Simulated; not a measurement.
# In2Sb4S8Br2, PBE: a self-consistent calculation at fixed positions

Program: an electronic-structure code (development build), plane waves with its own PAW datasets. The cell matches entry 4001460 of the Crystallography Open Database, at 1.029 times its volume per atom.

## Input

Lengths are in Å, energies in eV and positions fractional. Keys for the starting density, mixing and convergence are left out.

```yaml
crystal:
  lattice:
    - [0.0, 3.903502, 0.0]
    - [10.18373, -1.951751, 0.0]
    - [-4.454151, 1.951751, -10.281352]
  atoms:
    - { symbol: In, position: [0.33668, 0.10714, 0.43378] }
    - { symbol: In, position: [0.66332, 0.89286, 0.56622] }
    - { symbol: Sb, position: [0.04659, 0.31008, 0.2169] }
    - { symbol: Sb, position: [0.95341, 0.68992, 0.7831] }
    - { symbol: Sb, position: [0.70494, 0.31292, 0.90304] }
    - { symbol: Sb, position: [0.29506, 0.68708, 0.09696] }
    - { symbol: S, position: [0.2123, 0.0764, 0.6518] }
    - { symbol: S, position: [0.7877, 0.9236, 0.3482] }
    - { symbol: S, position: [0.3195, 0.5075, 0.8685] }
    - { symbol: S, position: [0.6805, 0.4925, 0.1315] }
    - { symbol: S, position: [0.1013, 0.1779, 0.9753] }
    - { symbol: S, position: [0.8987, 0.8221, 0.0247] }
    - { symbol: S, position: [0.4634, 0.139, 0.2122] }
    - { symbol: S, position: [0.5366, 0.861, 0.7878] }
    - { symbol: Br, position: [0.89602, 0.32676, 0.53472] }
    - { symbol: Br, position: [0.10398, 0.67324, 0.46528] }
kpoints:
  mp_grid: { grid: [5, 2, 2], shift: [0.5, 0.0, 0.5] }
magnetization:
  spin_polarized: false
scf:
  occupations: { method: fermi_dirac }
  lower_state_search: "off"
hamiltonian:
  pseudopotentials: { kind: paw }
  xc: pbe
basis:
  ecutwfc: 420
```

## Result

- Free energy: -49923.3285 eV per cell, -3120.2080 eV per atom (its zero depends on the PAW datasets)
- Energy extrapolated to zero smearing: -49923.3284 eV per cell
- Valence electrons: 148
- k-points at the start of the run: 10
- Spin: not polarised

Electrons near each atom are the smooth valence density's integral over a sphere (radii in Å: In 1.40, Sb 1.40, S 1.32, Br 1.40). The spheres may overlap, only waves up to 11 Å⁻¹ are summed, and the values aren't ionic charges.

| Atom | Electrons |
|---|---|
| In 1 | 11.37 |
| In 2 | 11.37 |
| Sb 3 | 12.91 |
| Sb 4 | 12.91 |
| Sb 5 | 12.89 |
| Sb 6 | 12.89 |
| S 7 | 5.29 |
| S 8 | 5.29 |
| S 9 | 5.27 |
| S 10 | 5.27 |
| S 11 | 5.27 |
| S 12 | 5.27 |
| S 13 | 5.26 |
| S 14 | 5.26 |
| Br 15 | 6.05 |
| Br 16 | 6.05 |

Long-wave Fourier components of the smooth valence density, as its integral over the cell times exp(-iG·r), in electrons:

| h k l | d, Å | Re | Im |
|---|---|---|---|
| 0 0 1 | 10.281 | 8.68 | 0.00 |
| 0 1 0 | 9.345 | 2.64 | 0.00 |
| 0 1 -1 | 8.896 | -11.9 | 0.00 |
| 0 1 1 | 5.853 | -41.6 | 0.00 |
| 0 1 -2 | 5.527 | -4.25 | 0.00 |
| 0 0 2 | 5.141 | 6.61 | 0.00 |
| 0 2 -1 | 5.082 | -14.0 | 0.00 |
| 0 2 0 | 4.672 | -27.3 | 0.00 |
| 0 2 -2 | 4.448 | 0.80 | 0.00 |
| 0 1 2 | 3.897 | 19.1 | 0.00 |
| 1 0 0 | 3.813 | 8.72 | 0.00 |
| 1 -1 1 | 3.813 | 8.72 | 0.00 |
| 0 1 -3 | 3.733 | -18.7 | 0.00 |
| 0 2 1 | 3.732 | -19.7 | 0.00 |

This state isn't known to be the ground state.
